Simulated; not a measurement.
# Ba4Ge2, revPBE: a self-consistent calculation at fixed positions

Program: an electronic-structure code (development build), plane waves with its own PAW datasets. The cell is a known structure type with other elements put in, at an estimated volume. It was generated, and needn't be a real material.

## Input

Lengths are in Å, energies in eV and positions fractional. Keys for the starting density, mixing and convergence are left out.

```yaml
crystal:
  lattice:
    - [0.0, 5.142692, 0.0]
    - [5.142692, 0.0, 0.0]
    - [2.571346, 2.571346, -8.701475]
  atoms:
    - { symbol: Ba, position: [0.5, 0.0, 0.0] }
    - { symbol: Ba, position: [0.0, 0.5, 0.0] }
    - { symbol: Ba, position: [0.325, 0.325, 0.35] }
    - { symbol: Ba, position: [0.675, 0.675, 0.65] }
    - { symbol: Ge, position: [0.136, 0.136, 0.728] }
    - { symbol: Ge, position: [0.864, 0.864, 0.272] }
kpoints:
  mp_grid: { grid: [4, 4, 2], shift: [0.5, 0.5, 0.5] }
magnetization:
  spin_polarized: false
scf:
  occupations: { method: fermi_dirac, width: 0.0329 }
  lower_state_search: "off"
hamiltonian:
  pseudopotentials: { kind: paw }
  xc: revpbe
basis:
  ecutwfc: 420
```

## Result

- Free energy: -32425.4879 eV per cell, -5404.2480 eV per atom (its zero depends on the PAW datasets)
- Energy extrapolated to zero smearing: -32425.4741 eV per cell
- Valence electrons: 68
- k-points at the start of the run: 10
- Spin: not polarised

Electrons near each atom are the smooth valence density's integral over a sphere (radii in Å: Ba 1.40, Ge 1.40). The spheres may overlap, only waves up to 11 Å⁻¹ are summed, and the values aren't ionic charges.

| Atom | Electrons |
|---|---|
| Ba 1 | 7.39 |
| Ba 2 | 7.39 |
| Ba 3 | 7.37 |
| Ba 4 | 7.37 |
| Ge 5 | 12.76 |
| Ge 6 | 12.76 |

Long-wave Fourier components of the smooth valence density, as its integral over the cell times exp(-iG·r), in electrons:

| h k l | d, Å | Re | Im |
|---|---|---|---|
| 0 0 1 | 8.701 | 3.39 | 0.00 |
| 0 1 0 | 4.932 | 10.2 | 0.00 |
| 0 1 1 | 4.932 | 10.2 | 0.00 |
| 1 0 0 | 4.932 | 10.2 | 0.00 |
| 1 0 1 | 4.932 | 10.2 | 0.00 |
| 0 0 2 | 4.351 | -14.7 | 0.00 |
| 0 1 2 | 3.848 | -8.76 | 0.00 |
| 0 1 -1 | 3.848 | -8.76 | 0.00 |
| 1 0 2 | 3.848 | -8.76 | 0.00 |
| 1 0 -1 | 3.848 | -8.76 | 0.00 |
| 1 1 1 | 3.636 | 21.5 | 0.00 |
| 1 -1 0 | 3.636 | 21.5 | 0.00 |
| 1 1 0 | 3.355 | -15.8 | 0.00 |
| 1 1 2 | 3.355 | -15.8 | 0.00 |

This state isn't known to be the ground state.
